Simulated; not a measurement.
# As4Ge2Br2, HSE06: a self-consistent calculation at fixed positions

Program: an electronic-structure code (development build), plane waves with its own PAW datasets. The cell is a known structure type with other elements put in, at an estimated volume. It was generated, and needn't be a real material.

## Input

Lengths are in Å, energies in eV and positions fractional. Keys for the starting density, mixing and convergence are left out.

```yaml
crystal:
  lattice:
    - [0.0, 5.998113, 0.0]
    - [5.998113, 0.0, 0.0]
    - [2.999057, 2.999057, -5.897616]
  atoms:
    - { symbol: As, position: [0.375, 0.389, 0.75] }
    - { symbol: As, position: [0.611, 0.125, 0.25] }
    - { symbol: As, position: [0.875, 0.861, 0.75] }
    - { symbol: As, position: [0.139, 0.625, 0.25] }
    - { symbol: Ge, position: [0.5, 0.5, 0.0] }
    - { symbol: Ge, position: [0.25, 0.75, 0.5] }
    - { symbol: Br, position: [0.0, 0.0, 0.0] }
    - { symbol: Br, position: [0.75, 0.25, 0.5] }
kpoints:
  mp_grid: { grid: [2, 2, 2], shift: [0, 0, 0] }
magnetization:
  spin_polarized: false
scf:
  occupations: { method: fermi_dirac, width: 0.0162 }
hamiltonian:
  pseudopotentials: { kind: paw }
  xc: hse06
basis:
  ecutwfc: 420
```

## Result

The hybrid ran on the mesh above. Its free energy and density were then corrected to a 4×4×3 mesh, by adding the change that a PBE run showed between the two meshes.

- Free energy: -33585.2451 eV per cell, -4198.1556 eV per atom (its zero depends on the PAW datasets)
- Valence electrons: 102
- k-points at the start of the run: 4
- Spin: not polarised

Electrons near each atom are the smooth valence density's integral over a sphere (radii in Å: As 1.40, Ge 1.40, Br 1.40). The spheres may overlap, only waves up to 11 Å⁻¹ are summed, and the values aren't ionic charges.

| Atom | Electrons |
|---|---|
| As 1 | 13.94 |
| As 2 | 13.94 |
| As 3 | 13.94 |
| As 4 | 13.94 |
| Ge 5 | 12.95 |
| Ge 6 | 12.95 |
| Br 7 | 6.18 |
| Br 8 | 6.18 |

Long-wave Fourier components of the smooth valence density, as its integral over the cell times exp(-iG·r), in electrons:

| h k l | d, Å | Re | Im |
|---|---|---|---|
| 0 1 0 | 5.346 | -8.52 | 8.53 |
| 0 1 1 | 5.346 | -8.53 | -8.53 |
| 1 0 0 | 5.346 | -8.53 | -8.52 |
| 1 0 1 | 5.346 | -8.53 | 8.53 |
| 1 -1 1 | 3.443 | 27.7 | 43.2 |
| 1 -1 -1 | 3.443 | 27.7 | -43.2 |
| 1 1 0 | 3.443 | 27.7 | 43.2 |
| 1 1 2 | 3.443 | 27.7 | -43.2 |
| 0 1 2 | 3.288 | -5.57 | 5.57 |
| 0 1 -1 | 3.288 | -5.56 | -5.57 |
| 1 0 2 | 3.288 | -5.57 | -5.57 |
| 1 0 -1 | 3.288 | -5.57 | 5.56 |
| 0 2 1 | 2.999 | -14.8 | -0.01 |
| 2 0 1 | 2.999 | -14.8 | -0.01 |

This state isn't known to be the ground state.
